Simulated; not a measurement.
# IrO6Ba2Sr, r2SCAN: a self-consistent calculation at fixed positions

Program: an electronic-structure code (development build), plane waves with its own PAW datasets. The cell matches entry 4030607 of the Crystallography Open Database, at 1.049 times its volume per atom.

## Input

Lengths are in Å, energies in eV and positions fractional. Keys for the starting density, mixing and convergence are left out.

```yaml
crystal:
  lattice:
    - [6.122628, 0.0, 0.0]
    - [3.016784, 5.327815, 0.0]
    - [3.016784, 1.758632, 5.029193]
  atoms:
    - { symbol: Ir, position: [0.5, 0.5, 0.5] }
    - { symbol: O, position: [0.7222, 0.7222, 0.2747] }
    - { symbol: O, position: [0.2747, 0.7222, 0.7222] }
    - { symbol: O, position: [0.7222, 0.2747, 0.7222] }
    - { symbol: O, position: [0.2778, 0.2778, 0.7253] }
    - { symbol: O, position: [0.2778, 0.7253, 0.2778] }
    - { symbol: O, position: [0.7253, 0.2778, 0.2778] }
    - { symbol: Ba, position: [0.2505, 0.2505, 0.2505] }
    - { symbol: Ba, position: [0.7495, 0.7495, 0.7495] }
    - { symbol: Sr, position: [0.0, 0.0, 0.0] }
kpoints:
  mp_grid: { grid: [4, 4, 4], shift: [0.0, 0.0, 0.0] }
magnetization:
  spin_polarized: false
scf:
  occupations: { method: fermi_dirac }
  lower_state_search: "off"
hamiltonian:
  pseudopotentials: { kind: paw }
  xc: r2scan
basis:
  ecutwfc: 500
```

## Result

- Free energy: -30851.0722 eV per cell, -3085.1072 eV per atom (its zero depends on the PAW datasets)
- Energy extrapolated to zero smearing: -30850.9340 eV per cell
- Valence electrons: 83
- k-points at the start of the run: 13
- Spin: not polarised

Electrons near each atom are the smooth valence density's integral over a sphere (radii in Å: Ir 1.40, O 0.95, Ba 1.40, Sr 1.40). The spheres may overlap, only waves up to 11 Å⁻¹ are summed, and the values aren't ionic charges.

| Atom | Electrons |
|---|---|
| Ir 1 | 16.84 |
| O 2 | 5.69 |
| O 3 | 5.69 |
| O 4 | 5.69 |
| O 5 | 5.69 |
| O 6 | 5.69 |
| O 7 | 5.69 |
| Ba 8 | 7.29 |
| Ba 9 | 7.29 |
| Sr 10 | 8.23 |

Long-wave Fourier components of the smooth valence density, as its integral over the cell times exp(-iG·r), in electrons:

| h k l | d, Å | Re | Im |
|---|---|---|---|
| 0 1 0 | 5.029 | -11.8 | 0.00 |
| 0 0 1 | 5.029 | -11.8 | 0.00 |
| 1 0 0 | 5.029 | -11.8 | 0.00 |
| 1 1 1 | 4.981 | -12.5 | 0.00 |
| 0 1 1 | 4.345 | 19.3 | 0.00 |
| 1 0 1 | 4.345 | 19.3 | 0.00 |
| 1 1 0 | 4.345 | 19.3 | 0.00 |
| 1 -1 0 | 3.083 | 13.6 | 0.00 |
| 0 1 -1 | 3.083 | 13.6 | 0.00 |
| 1 0 -1 | 3.083 | 13.6 | 0.00 |
| 1 2 1 | 3.061 | 13.6 | 0.00 |
| 1 1 2 | 3.061 | 13.6 | 0.00 |
| 2 1 1 | 3.061 | 13.6 | 0.00 |
| 1 1 -1 | 2.629 | -3.04 | 0.00 |

This state isn't known to be the ground state.
